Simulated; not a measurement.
# CuBa15O16, PBE +U: a self-consistent calculation at fixed positions

Program: an electronic-structure code (development build), plane waves with its own PAW datasets. The cell is a crystal's, with a point defect. It was generated, and needn't be a real material.

## Input

Lengths are in Å, energies in eV and positions fractional. Keys for the starting density, mixing and convergence are left out.

```yaml
crystal:
  lattice:
    - [-5.53250663, 5.53250663, 5.53250663]
    - [5.53250663, -5.53250663, 5.53250663]
    - [5.53250663, 5.53250663, -5.53250663]
  atoms:
    - { symbol: Cu, position: [0.0, 0.0, 0.0], spin: 1.0 }
    - { symbol: Ba, position: [0.0, 0.25, 0.75] }
    - { symbol: Ba, position: [0.0, 0.5, 0.5] }
    - { symbol: Ba, position: [0.0, 0.75, 0.25] }
    - { symbol: Ba, position: [0.25, 0.0, 0.75] }
    - { symbol: Ba, position: [0.25, 0.25, 0.5] }
    - { symbol: Ba, position: [0.25, 0.5, 0.25] }
    - { symbol: Ba, position: [0.25, 0.75, 0.0] }
    - { symbol: Ba, position: [0.5, 0.0, 0.5] }
    - { symbol: Ba, position: [0.5, 0.25, 0.25] }
    - { symbol: Ba, position: [0.5, 0.5, 0.0] }
    - { symbol: Ba, position: [0.5, 0.75, 0.75] }
    - { symbol: Ba, position: [0.75, 0.0, 0.25] }
    - { symbol: Ba, position: [0.75, 0.25, 0.0] }
    - { symbol: Ba, position: [0.75, 0.5, 0.75] }
    - { symbol: Ba, position: [0.75, 0.75, 0.5] }
    - { symbol: O, position: [0.5, 0.5, 0.5] }
    - { symbol: O, position: [0.5, 0.75, 0.25] }
    - { symbol: O, position: [0.5, 0.0, 0.0] }
    - { symbol: O, position: [0.5, 0.25, 0.75] }
    - { symbol: O, position: [0.75, 0.5, 0.25] }
    - { symbol: O, position: [0.75, 0.75, 0.0] }
    - { symbol: O, position: [0.75, 0.0, 0.75] }
    - { symbol: O, position: [0.75, 0.25, 0.5] }
    - { symbol: O, position: [0.0, 0.5, 0.0] }
    - { symbol: O, position: [0.0, 0.75, 0.75] }
    - { symbol: O, position: [0.0, 0.0, 0.5] }
    - { symbol: O, position: [0.0, 0.25, 0.25] }
    - { symbol: O, position: [0.25, 0.5, 0.75] }
    - { symbol: O, position: [0.25, 0.75, 0.5] }
    - { symbol: O, position: [0.25, 0.0, 0.25] }
    - { symbol: O, position: [0.25, 0.25, 0.0] }
kpoints:
  mp_grid: { grid: [3, 3, 3], shift: [0.0, 0.0, 0.0] }
magnetization:
  spin_polarized: true
scf:
  occupations: { method: fermi_dirac }
hamiltonian:
  pseudopotentials: { kind: paw }
  xc: pbe
  hubbard:
    projectors: all-electron-ortho-atomic
    sites: [{ species: Cu, l: d, u_eff: 4.02 }]
basis:
  ecutwfc: 420
```

## Result

- Free energy: -104981.6372 eV per cell, -3280.6762 eV per atom (its zero depends on the PAW datasets)
- Energy extrapolated to zero smearing: -104981.4675 eV per cell
- Valence electrons: 265
- k-points at the start of the run: 4
- Spin: collinear, with every site's spin moment under 0.01 μB

Electrons near each atom are the smooth valence density's integral over a sphere (radii in Å: Cu 1.40, Ba 1.40, O 0.95). The spheres may overlap, only waves up to 11 Å⁻¹ are summed, and the values aren't ionic charges.

| Atom | Electrons |
|---|---|
| Cu 1 | 17.84 |
| Ba 2 | 7.42 |
| Ba 3 | 7.42 |
| Ba 4 | 7.42 |
| Ba 5 | 7.42 |
| Ba 6 | 7.42 |
| Ba 7 | 7.42 |
| Ba 8 | 7.42 |
| Ba 9 | 7.42 |
| Ba 10 | 7.42 |
| Ba 11 | 7.42 |
| Ba 12 | 7.42 |
| Ba 13 | 7.42 |
| Ba 14 | 7.42 |
| Ba 15 | 7.42 |
| Ba 16 | 7.42 |
| O 17 | 5.57 |
| O 18 | 5.58 |
| O 19 | 5.57 |
| O 20 | 5.58 |
| O 21 | 5.58 |
| O 22 | 5.52 |
| O 23 | 5.52 |
| O 24 | 5.58 |
| O 25 | 5.57 |
| O 26 | 5.52 |
| O 27 | 5.57 |
| O 28 | 5.52 |
| O 29 | 5.58 |
| O 30 | 5.58 |
| O 31 | 5.52 |
| O 32 | 5.52 |

Eigenvalues of the Hubbard occupation matrices (spin up; spin down):

- Cu 1 3d: 0.98 0.98 1.00 1.00 1.00; 0.98 0.98 1.00 1.00 1.00

Long-wave Fourier components of the smooth valence density, as its integral over the cell times exp(-iG·r), in electrons:

| h k l | d, Å | Re | Im |
|---|---|---|---|
| 0 0 1 | 7.824 | 9.90 | 0.00 |
| 0 1 0 | 7.824 | 9.90 | 0.00 |
| 0 1 -1 | 7.824 | 9.90 | 0.00 |
| 1 0 0 | 7.824 | 9.90 | 0.00 |
| 1 0 -1 | 7.824 | 9.90 | 0.00 |
| 1 -1 0 | 7.824 | 9.90 | 0.00 |
| 1 1 -1 | 5.532 | 10.4 | 0.00 |
| 1 -1 1 | 5.532 | 10.4 | 0.00 |
| 1 -1 -1 | 5.532 | 10.4 | 0.00 |
| 0 1 1 | 4.517 | 10.8 | 0.00 |
| 0 1 -2 | 4.517 | 10.8 | 0.00 |
| 0 2 -1 | 4.517 | 10.8 | 0.00 |
| 1 0 1 | 4.517 | 10.8 | 0.00 |
| 1 0 -2 | 4.517 | 10.8 | 0.00 |

This state isn't known to be the ground state.
